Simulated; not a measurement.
# Ce2Cl6, a composed functional: a self-consistent calculation at fixed positions

Program: an electronic-structure code (development build), plane waves with its own PAW datasets. The cell is a known structure type with other elements put in, at an estimated volume. It was generated, and needn't be a real material.

## Input

Lengths are in Å, energies in eV and positions fractional. Keys for the starting density, mixing and convergence are left out.

```yaml
crystal:
  lattice:
    - [3.751056, 6.497018, 0.0]
    - [-3.751056, 6.497018, 0.0]
    - [0.0, 0.0, 4.257535]
  atoms:
    - { symbol: Ce, position: [0.3333, 0.3334, 0.25] }
    - { symbol: Ce, position: [0.6666, 0.6667, 0.75] }
    - { symbol: Cl, position: [0.3882, 0.9136, 0.25] }
    - { symbol: Cl, position: [0.0864, 0.3018, 0.75] }
    - { symbol: Cl, position: [0.6982, 0.3882, 0.25] }
    - { symbol: Cl, position: [0.6118, 0.0864, 0.75] }
    - { symbol: Cl, position: [0.9136, 0.6982, 0.25] }
    - { symbol: Cl, position: [0.3018, 0.6118, 0.75] }
kpoints:
  mp_grid: { grid: [3, 3, 4], shift: [0.0, 0.0, 0.0] }
magnetization:
  spin_polarized: false
scf:
  occupations: { method: methfessel_paxton, width: 0.2351 }
  lower_state_search: "off"
hamiltonian:
  pseudopotentials: { kind: paw }
  xc: { exchange: pbe, correlation: vwn5 }
total_charge: -1
basis:
  ecutwfc: 420
```

## Result

- Free energy: -19881.4086 eV per cell, -2485.1761 eV per atom (its zero depends on the PAW datasets)
- Energy extrapolated to zero smearing: -19881.4046 eV per cell
- Valence electrons: 67
- k-points at the start of the run: 15
- Spin: not polarised

Electrons near each atom are the smooth valence density's integral over a sphere (radii in Å: Ce 1.40, Cl 1.28). The spheres may overlap, only waves up to 11 Å⁻¹ are summed, and the values aren't ionic charges.

| Atom | Electrons |
|---|---|
| Ce 1 | 9.39 |
| Ce 2 | 9.39 |
| Cl 3 | 6.34 |
| Cl 4 | 6.34 |
| Cl 5 | 6.34 |
| Cl 6 | 6.34 |
| Cl 7 | 6.34 |
| Cl 8 | 6.34 |

Long-wave Fourier components of the smooth valence density, as its integral over the cell times exp(-iG·r), in electrons:

| h k l | d, Å | Re | Im |
|---|---|---|---|
| 0 1 0 | 6.497 | -12.1 | 0.00 |
| 1 0 0 | 6.497 | -12.1 | 0.00 |
| 1 1 0 | 6.497 | -12.1 | 0.00 |
| 1 -1 0 | 3.751 | 2.28 | 0.01 |
| 1 2 0 | 3.751 | 2.28 | 0.00 |
| 2 1 0 | 3.751 | 2.28 | 0.00 |
| 0 1 1 | 3.561 | -3.10 | 0.00 |
| 0 1 -1 | 3.561 | 3.10 | 0.00 |
| 1 0 1 | 3.561 | -3.10 | 0.00 |
| 1 0 -1 | 3.561 | 3.10 | 0.00 |
| 1 1 1 | 3.561 | 3.10 | 0.00 |
| 1 1 -1 | 3.561 | -3.10 | 0.00 |
| 0 2 0 | 3.248 | -6.53 | 0.00 |
| 2 0 0 | 3.248 | -6.53 | 0.00 |

This state isn't known to be the ground state.
